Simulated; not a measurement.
# I12Cs4Ge4, a composed functional: a self-consistent calculation at fixed positions

Program: an electronic-structure code (development build), plane waves with its own PAW datasets. The cell is a crystal's, with a point defect. It was generated, and needn't be a real material.

## Input

Lengths are in Å, energies in eV and positions fractional. Keys for the starting density, mixing and convergence are left out.

```yaml
crystal:
  lattice:
    - [4.529992, 7.264329, 0.08915]
    - [-8.571236, 4.647815, 7.100539]
    - [4.355175, -2.233404, 7.120981]
  atoms:
    - { symbol: I, position: [0.97855, 0.506647, 0.478374] }
    - { symbol: I, position: [0.004316, 0.993289, 0.526488] }
    - { symbol: I, position: [0.549816, 0.48963, 0.028675] }
    - { symbol: I, position: [0.529165, 0.014465, 0.004931] }
    - { symbol: I, position: [0.252875, 0.266707, 0.275932] }
    - { symbol: I, position: [0.267972, 0.75343, 0.227308] }
    - { symbol: I, position: [0.76083, 0.255215, 0.739163] }
    - { symbol: I, position: [0.765058, 0.756315, 0.697921] }
    - { symbol: I, position: [0.215645, 0.26622, 0.737801] }
    - { symbol: I, position: [0.257843, 0.78274, 0.739494] }
    - { symbol: Cs, position: [0.743898, 0.224473, 0.235575] }
    - { symbol: I, position: [0.769027, 0.752446, 0.257012] }
    - { symbol: Cs, position: [0.994174, 0.977399, 0.038891] }
    - { symbol: Cs, position: [0.988837, 0.4995, 0.992997] }
    - { symbol: Cs, position: [0.52668, 0.994845, 0.526905] }
    - { symbol: I, position: [0.508704, 0.529933, 0.484264] }
    - { symbol: Ge, position: [0.97393, 0.271846, 0.552954] }
    - { symbol: Ge, position: [0.991377, 0.736472, 0.506564] }
    - { symbol: Ge, position: [0.496161, 0.277265, 0.030081] }
    - { symbol: Ge, position: [0.512054, 0.781324, 0.025513] }
kpoints:
  mp_grid: { grid: [2, 2, 2], shift: [0.0, 0.0, 0.0] }
magnetization:
  spin_polarized: false
scf:
  occupations: { method: fermi_dirac }
  lower_state_search: "off"
hamiltonian:
  pseudopotentials: { kind: paw }
  xc:
    exchange: { pbe: { weight: 1.0, kappa: 1.167, mu: 0.1937 } }
    correlation: { pbe: { weight: 1.0, beta: 0.0316 } }
total_charge: -1
basis:
  ecutwfc: 420
```

## Result

- Free energy: -130034.8693 eV per cell, -6501.7435 eV per atom (its zero depends on the PAW datasets)
- Energy extrapolated to zero smearing: -130034.7834 eV per cell
- Valence electrons: 297
- k-points at the start of the run: 8
- Spin: not polarised

Electrons near each atom are the smooth valence density's integral over a sphere (radii in Å: I 1.40, Cs 1.40, Ge 1.40). The spheres may overlap, only waves up to 11 Å⁻¹ are summed, and the values aren't ionic charges.

| Atom | Electrons |
|---|---|
| I 1 | 15.11 |
| I 2 | 15.12 |
| I 3 | 15.14 |
| I 4 | 15.14 |
| I 5 | 15.08 |
| I 6 | 15.13 |
| I 7 | 15.23 |
| I 8 | 15.18 |
| I 9 | 15.11 |
| I 10 | 15.10 |
| Cs 11 | 6.72 |
| I 12 | 15.12 |
| Cs 13 | 6.69 |
| Cs 14 | 6.69 |
| Cs 15 | 6.68 |
| I 16 | 15.10 |
| Ge 17 | 12.89 |
| Ge 18 | 12.68 |
| Ge 19 | 12.70 |
| Ge 20 | 12.53 |

Long-wave Fourier components of the smooth valence density, as its integral over the cell times exp(-iG·r), in electrons:

| h k l | d, Å | Re | Im |
|---|---|---|---|
| 0 1 0 | 12.045 | -8.88 | 11.5 |
| 0 0 1 | 8.623 | -17.0 | 3.40 |
| 1 0 0 | 8.540 | -2.94 | 7.68 |
| 1 -1 0 | 7.118 | 12.5 | -2.14 |
| 0 1 1 | 7.113 | 24.5 | 1.58 |
| 0 1 -1 | 6.915 | -1.37 | -15.4 |
| 1 1 0 | 6.825 | -3.22 | -4.41 |
| 1 0 1 | 6.249 | -80.0 | 15.6 |
| 0 2 0 | 6.023 | -63.0 | 19.5 |
| 1 0 -1 | 5.901 | -65.7 | -17.3 |
| 1 -1 1 | 5.572 | -19.8 | -16.1 |
| 1 1 1 | 5.522 | 11.4 | 11.1 |
| 1 -1 -1 | 5.410 | -9.45 | 9.36 |
| 1 1 -1 | 5.196 | -10.2 | -3.13 |

This state isn't known to be the ground state.
